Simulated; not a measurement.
# Be6Si2N2, r2SCAN: a self-consistent calculation at fixed positions

Program: an electronic-structure code (development build), plane waves with its own PAW datasets. The cell is a known structure type with other elements put in, then strained and with its atoms displaced. It was generated, and needn't be a real material.

## Input

Lengths are in Å, energies in eV and positions fractional. Keys for the starting density, mixing and convergence are left out.

```yaml
crystal:
  lattice:
    - [4.868239, 0.099394, -0.003944]
    - [0.099394, 5.03268, 0.093715]
    - [-0.002944, 0.069951, 3.775549]
  atoms:
    - { symbol: Be, position: [0.205037, 0.697111, 0.062584] }
    - { symbol: Be, position: [0.691098, 0.788306, 0.919929] }
    - { symbol: Be, position: [0.773625, 0.296645, 0.047646] }
    - { symbol: Be, position: [0.310222, 0.215392, 0.946163] }
    - { symbol: Si, position: [0.983444, 0.509994, 0.536198] }
    - { symbol: Si, position: [0.470776, 0.998514, 0.438039] }
    - { symbol: Be, position: [0.994466, 0.00275, 0.500792] }
    - { symbol: Be, position: [0.487081, 0.505427, 0.496451] }
    - { symbol: "N", position: [0.004735, 0.006009, 0.998691] }
    - { symbol: "N", position: [0.501858, 0.505534, 0.004738] }
kpoints:
  mp_grid: { grid: [4, 4, 5], shift: [0.5, 0.5, 0.0] }
magnetization:
  spin_polarized: false
scf:
  occupations: { method: cold, width: 0.1057 }
  lower_state_search: "off"
hamiltonian:
  pseudopotentials: { kind: paw }
  xc: r2scan
basis:
  ecutwfc: 500
```

## Result

- Free energy: -2607.0688 eV per cell, -260.7069 eV per atom (its zero depends on the PAW datasets)
- Energy extrapolated to zero smearing: -2607.0695 eV per cell
- Valence electrons: 30
- k-points at the start of the run: 40
- Spin: not polarised

Electrons near each atom are the smooth valence density's integral over a sphere (radii in Å: Be 1.31, Si 1.40, N 1.02). The spheres may overlap, only waves up to 11 Å⁻¹ are summed, and the values aren't ionic charges.

| Atom | Electrons |
|---|---|
| Be 1 | 2.75 |
| Be 2 | 2.50 |
| Be 3 | 2.80 |
| Be 4 | 2.58 |
| Si 5 | 3.58 |
| Si 6 | 3.63 |
| Be 7 | 2.30 |
| Be 8 | 2.36 |
| N 9 | 5.02 |
| N 10 | 5.20 |

Long-wave Fourier components of the smooth valence density, as its integral over the cell times exp(-iG·r), in electrons:

| h k l | d, Å | Re | Im |
|---|---|---|---|
| 0 1 0 | 5.027 | -0.19 | 0.17 |
| 1 0 0 | 4.865 | -0.35 | -0.31 |
| 0 0 1 | 3.774 | 5.95 | -0.27 |
| 1 1 0 | 3.568 | 5.73 | -0.62 |
| 1 -1 0 | 3.428 | 5.64 | -0.37 |
| 0 1 1 | 3.073 | -0.11 | -0.47 |
| 1 0 -1 | 2.986 | 0.04 | -0.48 |
| 1 0 1 | 2.978 | -0.47 | 0.55 |
| 0 1 -1 | 2.965 | 0.02 | 0.05 |
| 1 1 1 | 2.625 | 6.71 | -0.74 |
| 1 -1 -1 | 2.572 | 6.51 | -0.41 |
| 1 1 -1 | 2.562 | 6.46 | 0.37 |
| 0 2 0 | 2.514 | 6.65 | -0.58 |
| 1 -1 1 | 2.504 | 6.13 | 0.68 |

This state isn't known to be the ground state.
